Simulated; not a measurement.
# S8Tl6Sb, PBE: a self-consistent calculation at fixed positions

Program: an electronic-structure code (development build), plane waves with its own PAW datasets. The cell is a crystal's, with a point defect. It was generated, and needn't be a real material.

## Input

Lengths are in Å, energies in eV and positions fractional. Keys for the starting density, mixing and convergence are left out.

```yaml
crystal:
  lattice:
    - [6.046474, 0.033931, -0.06679]
    - [-1.440559, 6.077128, 0.030477]
    - [-1.787165, -1.354379, 11.178311]
  atoms:
    - { symbol: S, position: [0.521096, 0.062573, 0.054829] }
    - { symbol: Tl, position: [0.030584, 0.952248, 0.481689] }
    - { symbol: Sb, position: [0.817383, 0.287848, 0.732087] }
    - { symbol: S, position: [0.9954, 0.454242, 0.586263] }
    - { symbol: Tl, position: [0.557619, 0.51315, 0.976077] }
    - { symbol: Tl, position: [0.482805, 0.50542, 0.498281] }
    - { symbol: S, position: [0.093808, 0.205872, 0.260321] }
    - { symbol: S, position: [0.810768, 0.905484, 0.723292] }
    - { symbol: Tl, position: [0.977426, 0.986531, 0.998824] }
    - { symbol: S, position: [0.56072, 0.060052, 0.396826] }
    - { symbol: S, position: [0.027409, 0.431544, 0.912486] }
    - { symbol: S, position: [0.709726, 0.588001, 0.276624] }
    - { symbol: Tl, position: [0.21703, 0.680227, 0.203509] }
    - { symbol: S, position: [0.465396, 0.291493, 0.711954] }
    - { symbol: Tl, position: [0.309052, 0.818283, 0.773294] }
kpoints:
  mp_grid: { grid: [3, 3, 2], shift: [0.0, 0.0, 0.0] }
magnetization:
  spin_polarized: false
scf:
  occupations: { method: fermi_dirac }
  lower_state_search: "off"
hamiltonian:
  pseudopotentials: { kind: paw }
  xc: pbe
basis:
  ecutwfc: 420
```

## Result

- Free energy: -82363.7991 eV per cell, -5490.9199 eV per atom (its zero depends on the PAW datasets)
- Energy extrapolated to zero smearing: -82363.5916 eV per cell
- Valence electrons: 141
- k-points at the start of the run: 10
- Spin: not polarised

Electrons near each atom are the smooth valence density's integral over a sphere (radii in Å: S 1.32, Tl 1.40, Sb 1.40). The spheres may overlap, only waves up to 11 Å⁻¹ are summed, and the values aren't ionic charges.

| Atom | Electrons |
|---|---|
| S 1 | 4.97 |
| Tl 2 | 11.12 |
| Sb 3 | 13.67 |
| S 4 | 5.29 |
| Tl 5 | 11.16 |
| Tl 6 | 11.15 |
| S 7 | 4.92 |
| S 8 | 5.27 |
| Tl 9 | 11.14 |
| S 10 | 4.91 |
| S 11 | 5.41 |
| S 12 | 4.93 |
| Tl 13 | 11.10 |
| S 14 | 5.54 |
| Tl 15 | 11.16 |

Long-wave Fourier components of the smooth valence density, as its integral over the cell times exp(-iG·r), in electrons:

| h k l | d, Å | Re | Im |
|---|---|---|---|
| 0 0 1 | 11.161 | 0.87 | 15.2 |
| 0 1 0 | 6.043 | -3.56 | 1.31 |
| 1 0 0 | 5.784 | 4.02 | 0.47 |
| 0 1 -1 | 5.596 | -10.1 | 3.70 |
| 1 0 -1 | 5.588 | 12.0 | -0.50 |
| 0 0 2 | 5.580 | 1.75 | 0.39 |
| 0 1 1 | 5.071 | 12.5 | 3.14 |
| 1 -1 0 | 4.798 | 2.43 | -0.73 |
| 1 0 1 | 4.777 | -11.1 | 0.30 |
| 1 -1 -1 | 4.516 | -3.13 | 14.4 |
| 1 0 -2 | 4.463 | -1.64 | 7.35 |
| 0 1 -2 | 4.363 | 3.65 | -2.57 |
| 1 -1 1 | 4.308 | -4.19 | -9.67 |
| 0 1 2 | 3.880 | 0.81 | 2.94 |

This state isn't known to be the ground state.
